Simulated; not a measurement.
# PbAs2O6, PBE: a self-consistent calculation at fixed positions

Program: an electronic-structure code (development build), plane waves with its own PAW datasets. The cell is a known structure type with other elements put in, at an estimated volume. It was generated, and needn't be a real material.

## Input

Lengths are in Å, energies in eV and positions fractional. Keys for the starting density, mixing and convergence are left out.

```yaml
crystal:
  lattice:
    - [4.962854, 0.0, 0.0]
    - [-2.481427, 4.297961, 0.0]
    - [0.0, 0.0, 5.101092]
  atoms:
    - { symbol: Pb, position: [0.0, 0.0, 0.0] }
    - { symbol: As, position: [0.3333, 0.6667, 0.5] }
    - { symbol: As, position: [0.6667, 0.3333, 0.5] }
    - { symbol: O, position: [0.38, 0.0, 0.2955] }
    - { symbol: O, position: [0.0, 0.38, 0.2955] }
    - { symbol: O, position: [0.62, 0.62, 0.2955] }
    - { symbol: O, position: [0.0, 0.62, 0.7045] }
    - { symbol: O, position: [0.62, 0.0, 0.7045] }
    - { symbol: O, position: [0.38, 0.38, 0.7045] }
kpoints:
  mp_grid: { grid: [4, 4, 4], shift: [0.0, 0.0, 0.0] }
magnetization:
  spin_polarized: false
scf:
  occupations: { method: fermi_dirac, width: 0.037 }
  lower_state_search: "off"
hamiltonian:
  pseudopotentials: { kind: paw }
  xc: pbe
basis:
  ecutwfc: 420
```

## Result

- Free energy: -25019.2058 eV per cell, -2779.9118 eV per atom (its zero depends on the PAW datasets)
- Energy extrapolated to zero smearing: -25019.2058 eV per cell
- Valence electrons: 80
- k-points at the start of the run: 24
- Spin: not polarised

Electrons near each atom are the smooth valence density's integral over a sphere (radii in Å: Pb 1.40, As 1.40, O 0.95). The spheres may overlap, only waves up to 11 Å⁻¹ are summed, and the values aren't ionic charges.

| Atom | Electrons |
|---|---|
| Pb 1 | 11.91 |
| As 2 | 15.80 |
| As 3 | 15.80 |
| O 4 | 5.76 |
| O 5 | 5.76 |
| O 6 | 5.76 |
| O 7 | 5.76 |
| O 8 | 5.76 |
| O 9 | 5.76 |

Long-wave Fourier components of the smooth valence density, as its integral over the cell times exp(-iG·r), in electrons:

| h k l | d, Å | Re | Im |
|---|---|---|---|
| 0 0 1 | 5.101 | -23.4 | 0.00 |
| 0 1 0 | 4.298 | -6.60 | 0.00 |
| 1 0 0 | 4.298 | -6.60 | 0.00 |
| 1 -1 0 | 4.298 | -6.61 | 0.00 |
| 0 1 1 | 3.287 | 19.6 | 0.00 |
| 0 1 -1 | 3.287 | 19.6 | 0.00 |
| 1 0 1 | 3.287 | 19.6 | 0.00 |
| 1 0 -1 | 3.287 | 19.6 | 0.00 |
| 1 -1 1 | 3.287 | 19.6 | 0.00 |
| 1 -1 -1 | 3.287 | 19.6 | 0.00 |
| 0 0 2 | 2.550 | 3.98 | 0.00 |
| 1 1 0 | 2.481 | 12.4 | 0.00 |
| 1 -2 0 | 2.481 | 12.4 | 0.00 |
| 2 -1 0 | 2.481 | 12.4 | 0.00 |

This state isn't known to be the ground state.
